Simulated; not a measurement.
# ZnPd2, a composed functional: a self-consistent calculation at fixed positions

Program: an electronic-structure code (development build), plane waves with its own PAW datasets. The cell is a crystal's, with a point defect. It was generated, and needn't be a real material.

## Input

Lengths are in Å, energies in eV and positions fractional. Keys for the starting density, mixing and convergence are left out.

```yaml
crystal:
  lattice:
    - [4.116481, -0.018355, 0.000129]
    - [-0.018355, 4.107681, 0.032135]
    - [0.000105, 0.026225, 3.293473]
  atoms:
    - { symbol: Zn, position: [0.91986, 0.510224, 0.506601] }
    - { symbol: Pd, position: [0.966627, 0.973214, 0.014993] }
    - { symbol: Pd, position: [0.464064, 0.522042, 0.021802] }
kpoints:
  mp_grid: { grid: [5, 5, 6], shift: [0.0, 0.5, 0.5] }
magnetization:
  spin_polarized: false
scf:
  occupations: { method: methfessel_paxton, width: 0.0143 }
  lower_state_search: "off"
hamiltonian:
  pseudopotentials: { kind: paw }
  xc: { exchange: { slater: 0.43, pbe: 0.57 }, correlation: pbesol }
basis:
  ecutwfc: 420
```

## Result

- Free energy: -17087.0066 eV per cell, -5695.6689 eV per atom (its zero depends on the PAW datasets)
- Energy extrapolated to zero smearing: -17087.0066 eV per cell
- Valence electrons: 48
- k-points at the start of the run: 75
- Spin: not polarised

Electrons near each atom are the smooth valence density's integral over a sphere (radii in Å: Zn 1.40, Pd 1.40). The spheres may overlap, only waves up to 11 Å⁻¹ are summed, and the values aren't ionic charges.

| Atom | Electrons |
|---|---|
| Zn 1 | 11.48 |
| Pd 2 | 17.16 |
| Pd 3 | 17.17 |

Long-wave Fourier components of the smooth valence density, as its integral over the cell times exp(-iG·r), in electrons:

| h k l | d, Å | Re | Im |
|---|---|---|---|
| 1 0 0 | 4.116 | 8.50 | 4.48 |
| 0 1 0 | 4.107 | -9.70 | 4.96 |
| 0 0 1 | 3.293 | 15.8 | -2.51 |
| 1 -1 0 | 2.921 | 15.0 | 0.01 |
| 1 1 0 | 2.895 | 14.2 | 1.65 |
| 0 1 1 | 2.589 | 7.95 | 2.74 |
| 1 0 1 | 2.572 | -6.83 | -3.13 |
| 1 0 -1 | 2.571 | -6.31 | -4.49 |
| 0 1 -1 | 2.550 | 7.20 | 2.45 |
| 1 -1 -1 | 2.197 | 21.4 | 9.13 |
| 1 1 1 | 2.186 | 22.7 | 4.57 |
| 1 -1 1 | 2.173 | 22.3 | 4.86 |
| 1 1 -1 | 2.162 | 21.4 | 8.73 |
| 2 0 0 | 2.058 | 17.5 | 12.1 |

This state isn't known to be the ground state.
